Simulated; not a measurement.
# AlPF4, a composed functional: a self-consistent calculation at fixed positions

Program: an electronic-structure code (development build), plane waves with its own PAW datasets. The cell is a known structure type with other elements put in, then strained and with its atoms displaced. It was generated, and needn't be a real material.

## Input

Lengths are in Å, energies in eV and positions fractional. Keys for the starting density, mixing and convergence are left out.

```yaml
crystal:
  lattice:
    - [-2.619199, 2.576273, 3.378161]
    - [2.803308, -2.568633, 3.507839]
    - [2.463169, 2.412603, -3.372546]
  atoms:
    - { symbol: Al, position: [0.982075, 0.019611, 0.989033] }
    - { symbol: P, position: [0.251565, 0.788487, 0.489986] }
    - { symbol: F, position: [0.379577, 0.326042, 0.463342] }
    - { symbol: F, position: [0.593635, 0.124216, 0.9658] }
    - { symbol: F, position: [0.874434, 0.876792, 0.480836] }
    - { symbol: F, position: [0.120563, 0.63125, 0.024127] }
kpoints:
  mp_grid: { grid: [3, 3, 3], shift: [0, 0, 0] }
magnetization:
  spin_polarized: false
scf:
  occupations: { method: fermi_dirac }
hamiltonian:
  pseudopotentials: { kind: paw }
  xc: { exchange: pbe, correlation: pbe, exx: { coeff: 0.11 } }
total_charge: -1
basis:
  ecutwfc: 420
```

## Result

The hybrid ran on the mesh above. Its free energy and density were then corrected to a 5×4×5 mesh, by adding the change that a PBE run showed between the two meshes.

- Free energy: -4518.9759 eV per cell, -753.1626 eV per atom (its zero depends on the PAW datasets)
- Valence electrons: 37
- k-points at the start of the run: 14
- Spin: not polarised

Electrons near each atom are the smooth valence density's integral over a sphere (radii in Å: Al 1.40, P 1.39, F 0.96). The spheres may overlap, only waves up to 11 Å⁻¹ are summed, and the values aren't ionic charges.

| Atom | Electrons |
|---|---|
| Al 1 | 2.40 |
| P 2 | 5.36 |
| F 3 | 6.73 |
| F 4 | 6.79 |
| F 5 | 6.74 |
| F 6 | 6.80 |

Long-wave Fourier components of the smooth valence density, as its integral over the cell times exp(-iG·r), in electrons:

| h k l | d, Å | Re | Im |
|---|---|---|---|
| 0 1 0 | 4.285 | 3.53 | 1.66 |
| 1 0 -1 | 4.073 | 2.56 | 3.09 |
| 1 0 0 | 4.044 | 0.06 | -3.28 |
| 0 1 -1 | 4.026 | -2.02 | -3.00 |
| 1 -1 0 | 3.730 | -1.68 | -3.76 |
| 0 0 1 | 3.510 | -1.87 | -1.76 |
| 1 1 -1 | 3.439 | -2.41 | 0.61 |
| 1 -1 -1 | 2.627 | -17.7 | 2.51 |
| 0 2 -1 | 2.572 | 1.54 | -19.7 |
| 1 1 0 | 2.505 | -1.12 | 19.1 |
| 1 -1 1 | 2.491 | -17.9 | -1.37 |
| 2 0 -1 | 2.487 | 1.13 | -19.0 |
| 1 1 -2 | 2.411 | 2.66 | 18.2 |
| 1 -2 0 | 2.285 | 2.84 | 1.81 |

This state isn't known to be the ground state.
